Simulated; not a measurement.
# Fe2Ti2O6, PBE +U: a self-consistent calculation at fixed positions

Program: an electronic-structure code (development build), plane waves with its own PAW datasets. The cell matches entry 9010912 of the Crystallography Open Database, at 1.016 times its volume per atom.

## Input

Lengths are in Å, energies in eV and positions fractional. Keys for the starting density, mixing and convergence are left out.

```yaml
crystal:
  lattice:
    - [2.5579689, 1.47684609, 4.72269804]
    - [-2.5579689, 1.47684609, 4.72269804]
    - [0.0, -2.95369219, 4.72269804]
  atoms:
    - { symbol: Fe, position: [0.35543, 0.35543, 0.35543], spin: 4.0 }
    - { symbol: Fe, position: [0.64457, 0.64457, 0.64457], spin: -4.0 }
    - { symbol: Ti, position: [0.14643, 0.14643, 0.14643], spin: 1.0 }
    - { symbol: Ti, position: [0.85357, 0.85357, 0.85357], spin: -1.0 }
    - { symbol: O, position: [0.56215, 0.95132, 0.22147] }
    - { symbol: O, position: [0.22147, 0.56215, 0.95132] }
    - { symbol: O, position: [0.95132, 0.22147, 0.56215] }
    - { symbol: O, position: [0.43785, 0.04868, 0.77853] }
    - { symbol: O, position: [0.77853, 0.43785, 0.04868] }
    - { symbol: O, position: [0.04868, 0.77853, 0.43785] }
kpoints:
  mp_grid: { grid: [4, 4, 4], shift: [0.5, 0.5, 0.5] }
magnetization:
  spin_polarized: true
scf:
  occupations: { method: fermi_dirac, width: 0.0248 }
hamiltonian:
  pseudopotentials: { kind: paw }
  xc: pbe
  hubbard:
    projectors: atomic
    sites:
      - { species: Fe, l: d, u_eff: 6.5 }
      - { species: Ti, l: d, u_eff: 3.23 }
basis:
  ecutwfc: 420
```

## Result

- Free energy: -17361.1986 eV per cell, -1736.1199 eV per atom (its zero depends on the PAW datasets)
- Energy extrapolated to zero smearing: -17361.1986 eV per cell
- Valence electrons: 92
- k-points at the start of the run: 32 (the crystal's symmetry wasn't imposed)
- Spin: collinear
- Total spin moment of the cell: about 0.0 μB

Electrons near each atom are the smooth valence density's integral over a sphere (radii in Å: Fe 1.40, Ti 1.40, O 0.95). The spheres may overlap, only waves up to 11 Å⁻¹ are summed, and the values aren't ionic charges. The spin moments are the program's own, from other spheres that don't overlap.

| Atom | Electrons | Spin moment, μB |
|---|---|---|
| Fe 1 | 15.32 | 3.46 |
| Fe 2 | 15.32 | -3.46 |
| Ti 3 | 11.93 | -0.01 |
| Ti 4 | 11.93 | 0.01 |
| O 5 | 5.76 | 0.00 |
| O 6 | 5.76 | 0.00 |
| O 7 | 5.77 | 0.00 |
| O 8 | 5.76 | 0.00 |
| O 9 | 5.76 | 0.00 |
| O 10 | 5.77 | 0.00 |

Long-wave Fourier components of the smooth valence density, as its integral over the cell times exp(-iG·r), in electrons:

| h k l | d, Å | Re | Im |
|---|---|---|---|
| 1 1 1 | 4.723 | 4.39 | 0.00 |
| 0 0 1 | 4.229 | -3.16 | 0.00 |
| 0 1 0 | 4.229 | -3.18 | 0.00 |
| 1 0 0 | 4.229 | -3.15 | 0.00 |
| 1 1 0 | 3.756 | -13.8 | 0.00 |
| 1 0 1 | 3.756 | -13.7 | 0.00 |
| 0 1 1 | 3.756 | -13.7 | 0.00 |
| 1 1 2 | 2.767 | -28.0 | 0.00 |
| 2 1 1 | 2.767 | -28.1 | 0.00 |
| 1 2 1 | 2.767 | -28.3 | 0.00 |
| 0 1 -1 | 2.558 | 21.5 | 0.00 |
| 1 0 -1 | 2.558 | 21.4 | 0.00 |
| 1 -1 0 | 2.558 | 21.4 | 0.00 |
| 2 2 1 | 2.387 | 0.94 | 0.00 |

This state isn't known to be the ground state.
